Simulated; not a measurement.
# Cd4Ge4Na4, r2SCAN: a self-consistent calculation at fixed positions

Program: an electronic-structure code (development build), plane waves with its own PAW datasets. The cell is a known structure type with other elements put in, at an estimated volume. It was generated, and needn't be a real material.

## Input

Lengths are in Å, energies in eV and positions fractional. Keys for the starting density, mixing and convergence are left out.

```yaml
crystal:
  lattice:
    - [7.417923, 0.0, 0.0]
    - [0.0, 4.37771, 0.0]
    - [0.0, 0.0, 7.876158]
  atoms:
    - { symbol: Cd, position: [0.3498, 0.75, 0.0745] }
    - { symbol: Cd, position: [0.1502, 0.25, 0.5745] }
    - { symbol: Cd, position: [0.8498, 0.75, 0.4255] }
    - { symbol: Cd, position: [0.6502, 0.25, 0.9255] }
    - { symbol: Ge, position: [0.7209, 0.75, 0.1092] }
    - { symbol: Ge, position: [0.7791, 0.25, 0.6092] }
    - { symbol: Ge, position: [0.2209, 0.75, 0.3908] }
    - { symbol: Ge, position: [0.2791, 0.25, 0.8908] }
    - { symbol: Na, position: [0.4839, 0.75, 0.6732] }
    - { symbol: Na, position: [0.0161, 0.25, 0.1732] }
    - { symbol: Na, position: [0.9839, 0.75, 0.8268] }
    - { symbol: Na, position: [0.5161, 0.25, 0.3268] }
kpoints:
  mp_grid: { grid: [3, 4, 3], shift: [0.5, 0.5, 0.5] }
magnetization:
  spin_polarized: false
scf:
  occupations: { method: fermi_dirac }
  lower_state_search: "off"
hamiltonian:
  pseudopotentials: { kind: paw }
  xc: r2scan
basis:
  ecutwfc: 500
```

## Result

- Free energy: -56239.7864 eV per cell, -4686.6489 eV per atom (its zero depends on the PAW datasets)
- Energy extrapolated to zero smearing: -56239.6679 eV per cell
- Valence electrons: 172
- k-points at the start of the run: 8
- Spin: not polarised

Electrons near each atom are the smooth valence density's integral over a sphere (radii in Å: Cd 1.40, Ge 1.40, Na 1.40). The spheres may overlap, only waves up to 11 Å⁻¹ are summed, and the values aren't ionic charges.

| Atom | Electrons |
|---|---|
| Cd 1 | 18.87 |
| Cd 2 | 18.87 |
| Cd 3 | 18.87 |
| Cd 4 | 18.87 |
| Ge 5 | 12.94 |
| Ge 6 | 12.94 |
| Ge 7 | 12.94 |
| Ge 8 | 12.94 |
| Na 9 | 8.32 |
| Na 10 | 8.32 |
| Na 11 | 8.32 |
| Na 12 | 8.32 |

Long-wave Fourier components of the smooth valence density, as its integral over the cell times exp(-iG·r), in electrons:

| h k l | d, Å | Re | Im |
|---|---|---|---|
| 1 0 1 | 5.400 | -28.8 | 0.00 |
| 1 0 -1 | 5.400 | -28.8 | 0.00 |
| 0 0 2 | 3.938 | 29.1 | 0.00 |
| 0 1 1 | 3.826 | 30.0 | 0.00 |
| 0 1 -1 | 3.826 | -30.0 | 0.00 |
| 2 0 0 | 3.709 | -31.4 | 0.00 |
| 1 0 2 | 3.478 | -0.29 | 0.00 |
| 1 0 -2 | 3.478 | 0.29 | 0.00 |
| 1 1 1 | 3.401 | 9.15 | 0.00 |
| 1 1 -1 | 3.401 | 9.15 | 0.00 |
| 1 -1 1 | 3.401 | -9.15 | 0.00 |
| 1 -1 -1 | 3.401 | -9.15 | 0.00 |
| 2 0 1 | 3.356 | 10.4 | 0.00 |
| 2 0 -1 | 3.356 | -10.4 | 0.00 |

This state isn't known to be the ground state.
